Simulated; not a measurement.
# GdB2Co3, r2SCAN: a self-consistent calculation at fixed positions

Program: an electronic-structure code (development build), plane waves with its own PAW datasets. The cell matches entry 1511013 of the Crystallography Open Database, at 1.008 times its volume per atom.

## Input

Lengths are in Å, energies in eV and positions fractional. Keys for the starting density, mixing and convergence are left out.

```yaml
crystal:
  lattice:
    - [5.08828334, 0.0, 0.0]
    - [-2.54414167, 4.40657973, 0.0]
    - [0.0, 0.0, 3.0475548]
  atoms:
    - { symbol: Gd, position: [0.0, 0.0, 0.0], spin: 7.0 }
    - { symbol: B, position: [0.3333, 0.6667, 0.0] }
    - { symbol: B, position: [0.6666, 0.3333, 0.0] }
    - { symbol: Co, position: [0.5, 0.0, 0.5], spin: -3.0 }
    - { symbol: Co, position: [0.5, 0.5, 0.5], spin: 3.0 }
    - { symbol: Co, position: [0.0, 0.5, 0.5], spin: -3.0 }
  symmetry: { detect: false, time_reversal: true }
kpoints:
  mp_grid: { grid: [4, 4, 6], shift: [0.0, 0.0, 0.0] }
magnetization:
  spin_polarized: true
scf:
  occupations: { method: cold, width: 0.0505 }
  lower_state_search: "off"
hamiltonian:
  pseudopotentials: { kind: paw }
  xc: r2scan
basis:
  ecutwfc: 500
```

## Result

- Free energy: -25056.1066 eV per cell, -4176.0178 eV per atom (its zero depends on the PAW datasets)
- Energy extrapolated to zero smearing: -25056.1067 eV per cell
- Valence electrons: 75
- k-points at the start of the run: 52
- Spin: collinear
- Total spin moment of the cell: about 6.8 μB

Electrons near each atom are the smooth valence density's integral over a sphere (radii in Å: Gd 1.40, B 1.15, Co 1.39). The spheres may overlap, only waves up to 11 Å⁻¹ are summed, and the values aren't ionic charges. The spin moments are the program's own, from other spheres that don't overlap.

| Atom | Electrons | Spin moment, μB |
|---|---|---|
| Gd 1 | 15.81 | 7.09 |
| B 2 | 2.89 | 0.00 |
| B 3 | 2.89 | 0.00 |
| Co 4 | 17.24 | -0.66 |
| Co 5 | 17.24 | 0.70 |
| Co 6 | 17.24 | -0.66 |

Long-wave Fourier components of the smooth valence density, as its integral over the cell times exp(-iG·r), in electrons:

| h k l | d, Å | Re | Im |
|---|---|---|---|
| 1 0 0 | 4.407 | -3.22 | 0.00 |
| 1 -1 0 | 4.407 | -3.22 | 0.00 |
| 0 1 0 | 4.407 | -3.22 | 0.00 |
| 0 0 1 | 3.048 | -24.8 | 0.00 |
| 2 -1 0 | 2.544 | -0.75 | 0.00 |
| 1 1 0 | 2.544 | -0.75 | 0.00 |
| 1 -2 0 | 2.544 | -0.75 | 0.00 |
| 1 0 1 | 2.506 | 19.1 | 0.00 |
| 1 0 -1 | 2.506 | 19.1 | 0.00 |
| 1 -1 1 | 2.506 | 19.1 | 0.00 |
| 1 -1 -1 | 2.506 | 19.1 | 0.00 |
| 0 1 1 | 2.506 | 19.1 | 0.00 |
| 0 1 -1 | 2.506 | 19.1 | 0.00 |
| 2 0 0 | 2.203 | 37.7 | 0.00 |

This state isn't known to be the ground state.
